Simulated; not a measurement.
# F7SrAl2B2, r2SCAN: a self-consistent calculation at fixed positions

Program: an electronic-structure code (development build), plane waves with its own PAW datasets. The cell is a slab in vacuum. It was generated, and needn't be a real material.

## Input

Lengths are in Å, energies in eV and positions fractional. Keys for the starting density, mixing and convergence are left out.

```yaml
crystal:
  lattice:
    - [5.270211, 0.0, 0.0]
    - [2.381246, 4.406041, 0.0]
    - [0.0, 0.0, 17.658635]
  atoms:
    - { symbol: F, position: [0.269097, 0.297591, 0.276193] }
    - { symbol: F, position: [0.965079, 0.684722, 0.421683] }
    - { symbol: F, position: [0.162174, 0.026612, 0.422578] }
    - { symbol: F, position: [0.601059, 0.229518, 0.413159] }
    - { symbol: F, position: [0.359324, 0.945085, 0.146426] }
    - { symbol: F, position: [0.931081, 0.574043, 0.14401] }
    - { symbol: F, position: [0.550146, 0.399389, 0.146672] }
    - { symbol: Sr, position: [0.949089, 0.973729, 0.048836] }
    - { symbol: Al, position: [0.26212, 0.301914, 0.379285] }
    - { symbol: Al, position: [0.275009, 0.30403, 0.184673] }
    - { symbol: B, position: [0.606832, 0.632646, 0.14139] }
    - { symbol: B, position: [0.911363, 0.985378, 0.414759] }
kpoints:
  mp_grid: { grid: [4, 4, 1], shift: [0.0, 0.0, 0.0] }
magnetization:
  spin_polarized: false
scf:
  occupations: { method: fermi_dirac }
  lower_state_search: "off"
hamiltonian:
  pseudopotentials: { kind: paw }
  xc: r2scan
basis:
  ecutwfc: 500
```

## Result

- Free energy: -10609.9849 eV per cell, -884.1654 eV per atom (its zero depends on the PAW datasets)
- Energy extrapolated to zero smearing: -10609.8781 eV per cell
- Valence electrons: 71
- k-points at the start of the run: 10
- Spin: not polarised

Electrons near each atom are the smooth valence density's integral over a sphere (radii in Å: F 0.96, Sr 1.40, Al 1.40, B 1.15). The spheres may overlap, only waves up to 11 Å⁻¹ are summed, and the values aren't ionic charges.

| Atom | Electrons |
|---|---|
| F 1 | 6.87 |
| F 2 | 6.86 |
| F 3 | 6.85 |
| F 4 | 6.84 |
| F 5 | 6.88 |
| F 6 | 6.82 |
| F 7 | 6.94 |
| Sr 8 | 7.93 |
| Al 9 | 3.25 |
| Al 10 | 4.29 |
| B 11 | 4.42 |
| B 12 | 4.43 |

Long-wave Fourier components of the smooth valence density, as its integral over the cell times exp(-iG·r), in electrons:

| h k l | d, Å | Re | Im |
|---|---|---|---|
| 0 0 1 | 17.659 | 1.01 | -44.7 |
| 0 0 2 | 8.829 | 5.46 | -4.87 |
| 0 0 3 | 5.886 | -13.3 | -31.4 |
| 1 0 0 | 4.636 | 5.35 | -4.85 |
| 1 0 1 | 4.484 | -8.95 | 4.43 |
| 1 0 -1 | 4.484 | 3.10 | 2.54 |
| 0 0 4 | 4.415 | -21.0 | 18.8 |
| 1 1 0 | 4.407 | -1.32 | 6.53 |
| 0 1 0 | 4.406 | 3.81 | -5.61 |
| 1 1 1 | 4.276 | 5.13 | -0.61 |
| 1 1 -1 | 4.276 | -0.46 | -11.6 |
| 0 1 1 | 4.275 | -8.88 | 7.12 |
| 0 1 -1 | 4.275 | 3.05 | 2.91 |
| 1 0 2 | 4.105 | 13.7 | 13.9 |

This state isn't known to be the ground state.
